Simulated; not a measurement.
# Ge4, r2SCAN: a self-consistent calculation at fixed positions

Program: an electronic-structure code (development build), plane waves with its own PAW datasets. The cell is strained, with displaced atoms. It was generated, and needn't be a real material.

## Input

Lengths are in Å, energies in eV and positions fractional. Keys for the starting density, mixing and convergence are left out.

```yaml
crystal:
  lattice:
    - [-2.835728, 5.620699, 2.934307]
    - [2.840664, 0.037946, 2.863352]
    - [2.887076, 2.840256, -0.008466]
  atoms:
    - { symbol: Ge, position: [0.019546, 0.940825, 0.078856] }
    - { symbol: Ge, position: [0.518718, 0.523758, 0.973912] }
    - { symbol: Ge, position: [0.144138, 0.371229, 0.286986] }
    - { symbol: Ge, position: [0.598106, 0.846065, 0.278946] }
kpoints:
  mp_grid: { grid: [3, 5, 5], shift: [0.0, 0.0, 0.0] }
magnetization:
  spin_polarized: false
scf:
  occupations: { method: fermi_dirac }
  lower_state_search: "off"
hamiltonian:
  pseudopotentials: { kind: paw }
  xc: r2scan
basis:
  ecutwfc: 500
```

## Result

- Free energy: -17210.6971 eV per cell, -4302.6743 eV per atom (its zero depends on the PAW datasets)
- Energy extrapolated to zero smearing: -17210.6902 eV per cell
- Valence electrons: 56
- k-points at the start of the run: 38
- Spin: not polarised

Electrons near each atom are the smooth valence density's integral over a sphere (radii in Å: Ge 1.40). The spheres may overlap, only waves up to 11 Å⁻¹ are summed, and the values aren't ionic charges.

| Atom | Electrons |
|---|---|
| Ge 1 | 12.98 |
| Ge 2 | 13.20 |
| Ge 3 | 13.11 |
| Ge 4 | 13.08 |

Long-wave Fourier components of the smooth valence density, as its integral over the cell times exp(-iG·r), in electrons:

| h k l | d, Å | Re | Im |
|---|---|---|---|
| 1 0 0 | 6.607 | -2.50 | -2.73 |
| 0 1 1 | 3.454 | 1.58 | -0.08 |
| 0 1 0 | 3.440 | -1.87 | 6.31 |
| 1 0 1 | 3.420 | -3.90 | -3.57 |
| 0 0 1 | 3.321 | 14.9 | -23.2 |
| 1 1 1 | 3.308 | 21.7 | 16.2 |
| 2 0 0 | 3.303 | 20.7 | -24.3 |
| 1 -1 0 | 3.250 | 20.6 | 15.7 |
| 1 1 0 | 2.885 | 0.00 | -2.49 |
| 1 -1 -1 | 2.862 | 0.09 | -3.64 |
| 2 0 1 | 2.815 | -1.32 | -4.13 |
| 1 0 -1 | 2.657 | 1.50 | 4.63 |
| 2 1 1 | 2.629 | 4.13 | -6.41 |
| 2 -1 0 | 2.576 | 0.82 | -7.10 |

This state isn't known to be the ground state.
